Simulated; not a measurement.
# Be8B2, a composed functional: a self-consistent calculation at fixed positions

Program: an electronic-structure code (development build), plane waves with its own PAW datasets. The cell is strained, with displaced atoms. It was generated, and needn't be a real material.

## Input

Lengths are in Å, energies in eV and positions fractional. Keys for the starting density, mixing and convergence are left out.

```yaml
crystal:
  lattice:
    - [3.454848, -0.04636, 0.095296]
    - [-0.04636, 3.426416, 0.169125]
    - [0.199416, 0.353913, 7.087944]
  atoms:
    - { symbol: Be, position: [0.00013, 0.008851, 0.994314] }
    - { symbol: Be, position: [0.511129, 0.493631, 0.00273] }
    - { symbol: Be, position: [0.024835, 0.490946, 0.481771] }
    - { symbol: Be, position: [0.512282, 0.991188, 0.515445] }
    - { symbol: B, position: [6.1e-05, 0.507106, 0.174877] }
    - { symbol: B, position: [0.507595, 0.997239, 0.833765] }
    - { symbol: Be, position: [0.007576, 0.980914, 0.308006] }
    - { symbol: Be, position: [0.50137, 0.487844, 0.298222] }
    - { symbol: Be, position: [0.494525, 0.506612, 0.694156] }
    - { symbol: Be, position: [0.998408, 0.996415, 0.69095] }
kpoints:
  mp_grid: { grid: [5, 5, 3], shift: [0.5, 0.0, 0.5] }
magnetization:
  spin_polarized: false
scf:
  occupations: { method: fermi_dirac, width: 0.1282 }
  lower_state_search: "off"
hamiltonian:
  pseudopotentials: { kind: paw }
  xc: { exchange: pbe, correlation: lda }
basis:
  ecutwfc: 420
```

## Result

- Free energy: -1085.5620 eV per cell, -108.5562 eV per atom (its zero depends on the PAW datasets)
- Energy extrapolated to zero smearing: -1085.5315 eV per cell
- Valence electrons: 22
- k-points at the start of the run: 38
- Spin: not polarised

Electrons near each atom are the smooth valence density's integral over a sphere (radii in Å: Be 1.31, B 1.15). The spheres may overlap, only waves up to 11 Å⁻¹ are summed, and the values aren't ionic charges.

| Atom | Electrons |
|---|---|
| Be 1 | 2.22 |
| Be 2 | 2.26 |
| Be 3 | 2.42 |
| Be 4 | 2.40 |
| B 5 | 3.13 |
| B 6 | 3.11 |
| Be 7 | 2.46 |
| Be 8 | 2.49 |
| Be 9 | 2.42 |
| Be 10 | 2.42 |

Long-wave Fourier components of the smooth valence density, as its integral over the cell times exp(-iG·r), in electrons:

| h k l | d, Å | Re | Im |
|---|---|---|---|
| 0 0 1 | 7.053 | 0.32 | -0.10 |
| 0 0 2 | 3.527 | -1.18 | 0.09 |
| 0 1 0 | 3.413 | 0.00 | 0.16 |
| 0 1 1 | 3.200 | 0.04 | 3.13 |
| 1 0 1 | 3.172 | -0.24 | -2.84 |
| 1 0 -1 | 3.030 | -0.04 | 2.96 |
| 0 1 -1 | 2.958 | -0.01 | -2.80 |
| 0 1 2 | 2.585 | 0.21 | 1.85 |
| 1 0 2 | 2.540 | -0.10 | -1.76 |
| 1 -1 0 | 2.465 | -0.74 | 0.08 |
| 1 0 -2 | 2.398 | -0.06 | 1.41 |
| 1 1 0 | 2.389 | -0.76 | 0.17 |
| 0 0 3 | 2.351 | -1.07 | 0.23 |
| 1 -1 -1 | 2.350 | 0.03 | -0.15 |

This state isn't known to be the ground state.
